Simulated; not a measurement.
# CuO2H2, PBE0: a self-consistent calculation at fixed positions

Program: an electronic-structure code (development build), plane waves with its own PAW datasets. The cell is a known structure type with other elements put in, at an estimated volume. It was generated, and needn't be a real material.

## Input

Lengths are in Å, energies in eV and positions fractional. Keys for the starting density, mixing and convergence are left out.

```yaml
crystal:
  lattice:
    - [1.520228, 2.633111, 0.0]
    - [-1.520228, 2.633111, 0.0]
    - [0.0, 0.0, 4.611972]
  atoms:
    - { symbol: Cu, position: [0.0, 0.0, 0.0], spin: 1.0 }
    - { symbol: O, position: [0.3333, 0.3334, 0.2216], spin: 0.0 }
    - { symbol: O, position: [0.6667, 0.6666, 0.7784], spin: 0.0 }
    - { symbol: H, position: [0.3333, 0.3334, 0.4303], spin: 0.0 }
    - { symbol: H, position: [0.6667, 0.6666, 0.5697], spin: 0.0 }
kpoints:
  mp_grid: { grid: [7, 7, 4], shift: [0, 0, 0] }
magnetization:
  spin_polarized: true
scf:
  occupations: { method: fermi_dirac, width: 0.046 }
hamiltonian:
  pseudopotentials: { kind: paw }
  xc: pbe0
basis:
  ecutwfc: 420
```

## Result

- Free energy: -7789.4702 eV per cell, -1557.8940 eV per atom (its zero depends on the PAW datasets)
- Energy extrapolated to zero smearing: -7789.4702 eV per cell
- Valence electrons: 33
- k-points at the start of the run: 60
- Spin: collinear
- Total spin moment of the cell: about 1.0 μB

Electrons near each atom are the smooth valence density's integral over a sphere (radii in Å: Cu 1.40, O 0.95, H 0.66). The spheres may overlap, only waves up to 11 Å⁻¹ are summed, and the values aren't ionic charges. The spin moments are the program's own, from other spheres that don't overlap.

| Atom | Electrons | Spin moment, μB |
|---|---|---|
| Cu 1 | 18.97 | 0.81 |
| O 2 | 5.94 | 0.04 |
| O 3 | 5.94 | 0.04 |
| H 4 | 1.07 | 0.00 |
| H 5 | 1.07 | 0.00 |

Long-wave Fourier components of the smooth valence density, as its integral over the cell times exp(-iG·r), in electrons:

| h k l | d, Å | Re | Im |
|---|---|---|---|
| 0 0 1 | 4.612 | 17.2 | 0.00 |
| 0 1 0 | 2.633 | 9.03 | 0.00 |
| 1 1 0 | 2.633 | 9.01 | 0.00 |
| 1 0 0 | 2.633 | 9.01 | 0.00 |
| 0 0 2 | 2.306 | 6.07 | 0.00 |
| 0 1 1 | 2.287 | 5.77 | 0.00 |
| 0 1 -1 | 2.287 | 18.8 | 0.00 |
| 1 1 1 | 2.287 | 18.6 | 0.00 |
| 1 1 -1 | 2.287 | 5.80 | 0.00 |
| 1 0 1 | 2.287 | 5.80 | 0.00 |
| 1 0 -1 | 2.287 | 18.6 | 0.00 |
| 0 1 2 | 1.735 | 11.1 | 0.00 |
| 0 1 -2 | 1.735 | 13.4 | 0.00 |
| 1 1 2 | 1.735 | 13.2 | 0.00 |

This state isn't known to be the ground state.
